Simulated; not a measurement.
# Au2ErSi2, PBE: a self-consistent calculation at fixed positions

Program: an electronic-structure code (development build), plane waves with its own PAW datasets. The cell is disordered. It was generated, and needn't be a real material.

## Input

Lengths are in Å, energies in eV and positions fractional. Keys for the starting density, mixing and convergence are left out.

```yaml
crystal:
  lattice:
    - [4.402687, -0.427076, 0.184242]
    - [0.187032, 5.093915, -0.101555]
    - [-0.319315, -0.432831, 4.666943]
  atoms:
    - { symbol: Au, position: [0.153857, 0.772861, 0.142435] }
    - { symbol: Au, position: [0.119958, 0.496392, 0.607185] }
    - { symbol: Er, position: [0.584478, 0.080387, 0.603918] }
    - { symbol: Si, position: [0.620593, 0.55319, 0.344557] }
    - { symbol: Si, position: [0.636129, 0.61615, 0.864524] }
kpoints:
  mp_grid: { grid: [4, 4, 4], shift: [0.0, 0.5, 0.0] }
magnetization:
  spin_polarized: false
scf:
  occupations: { method: fermi_dirac }
  lower_state_search: "off"
hamiltonian:
  pseudopotentials: { kind: paw }
  xc: pbe
basis:
  ecutwfc: 420
```

## Result

- Free energy: -39656.6367 eV per cell, -7931.3273 eV per atom (its zero depends on the PAW datasets)
- Energy extrapolated to zero smearing: -39656.3512 eV per cell
- Valence electrons: 68
- k-points at the start of the run: 32
- Spin: not polarised

Electrons near each atom are the smooth valence density's integral over a sphere (radii in Å: Au 1.40, Er 1.40, Si 1.40). The spheres may overlap, only waves up to 11 Å⁻¹ are summed, and the values aren't ionic charges.

| Atom | Electrons |
|---|---|
| Au 1 | 17.94 |
| Au 2 | 18.07 |
| Er 3 | 20.07 |
| Si 4 | 3.66 |
| Si 5 | 3.71 |

Long-wave Fourier components of the smooth valence density, as its integral over the cell times exp(-iG·r), in electrons:

| h k l | d, Å | Re | Im |
|---|---|---|---|
| 0 1 0 | 5.055 | -1.72 | 8.87 |
| 0 0 1 | 4.666 | -16.5 | 8.31 |
| 1 0 0 | 4.418 | 1.15 | -10.5 |
| 0 1 -1 | 3.645 | -14.4 | 16.3 |
| 1 -1 0 | 3.436 | -31.6 | -0.10 |
| 1 0 -1 | 3.248 | 15.3 | 1.97 |
| 0 1 1 | 3.247 | 14.3 | 13.3 |
| 1 1 0 | 3.227 | -5.32 | 24.3 |
| 1 0 1 | 3.169 | 0.37 | -13.4 |
| 1 -1 1 | 2.849 | 1.16 | -18.1 |
| 1 1 -1 | 2.776 | 25.8 | 5.04 |
| 1 -1 -1 | 2.691 | 22.5 | -3.52 |
| 1 1 1 | 2.547 | 8.91 | -27.1 |
| 0 2 0 | 2.527 | 7.51 | -8.26 |

This state isn't known to be the ground state.
